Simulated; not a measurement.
# MgN2Be2, B3LYP: a self-consistent calculation at fixed positions

Program: an electronic-structure code (development build), plane waves with its own PAW datasets. The cell matches entry 1535035 of the Crystallography Open Database, at 1.019 times its volume per atom.

## Input

Lengths are in Å, energies in eV and positions fractional. Keys for the starting density, mixing and convergence are left out.

```yaml
crystal:
  lattice:
    - [1.486927, 2.575427, 0.0]
    - [-1.486927, 2.575427, 0.0]
    - [0.0, 0.0, 5.119942]
  atoms:
    - { symbol: Mg, position: [0.0, 0.0, 0.0] }
    - { symbol: "N", position: [0.33333, 0.33334, 0.2759] }
    - { symbol: "N", position: [0.66667, 0.66666, 0.7241] }
    - { symbol: Be, position: [0.33333, 0.33334, 0.622] }
    - { symbol: Be, position: [0.66667, 0.66666, 0.378] }
kpoints:
  mp_grid: { grid: [5, 5, 2], shift: [0, 0, 0] }
magnetization:
  spin_polarized: false
scf:
  occupations: { method: fermi_dirac, width: 0.1076 }
hamiltonian:
  pseudopotentials: { kind: paw }
  xc: b3lyp
basis:
  ecutwfc: 420
```

## Result

The hybrid ran on the mesh above. Its free energy and density were then corrected to a 7×7×4 mesh, by adding the change that a BLYP run showed between the two meshes.

- Free energy: -2891.1915 eV per cell, -578.2383 eV per atom (its zero depends on the PAW datasets)
- Valence electrons: 24
- k-points at the start of the run: 10
- Spin: not polarised

Electrons near each atom are the smooth valence density's integral over a sphere (radii in Å: Mg 1.40, N 1.02, Be 1.31). The spheres may overlap, only waves up to 11 Å⁻¹ are summed, and the values aren't ionic charges.

| Atom | Electrons |
|---|---|
| Mg 1 | 9.56 |
| N 2 | 5.16 |
| N 3 | 5.16 |
| Be 4 | 3.48 |
| Be 5 | 3.48 |

Long-wave Fourier components of the smooth valence density, as the integral over the cell of the density times exp(-iG·r), in electrons:

| h k l | d, Å | Re | Im |
|---|---|---|---|
| 0 0 1 | 5.120 | 5.27 | 0.00 |
| 0 1 0 | 2.575 | 3.15 | 0.00 |
| 1 0 0 | 2.575 | 3.15 | 0.00 |
| 1 1 0 | 2.575 | 3.15 | 0.00 |
| 0 0 2 | 2.560 | 0.75 | 0.00 |
| 0 1 1 | 2.301 | 2.57 | 0.00 |
| 0 1 -1 | 2.301 | 11.2 | 0.00 |
| 1 0 1 | 2.301 | 2.57 | 0.00 |
| 1 0 -1 | 2.301 | 11.2 | 0.00 |
| 1 1 1 | 2.301 | 11.2 | 0.00 |
| 1 1 -1 | 2.301 | 2.57 | 0.00 |
| 0 1 2 | 1.816 | 7.92 | 0.00 |
| 0 1 -2 | 1.816 | 6.14 | 0.00 |
| 1 0 2 | 1.816 | 7.92 | 0.00 |

This state isn't known to be the ground state.
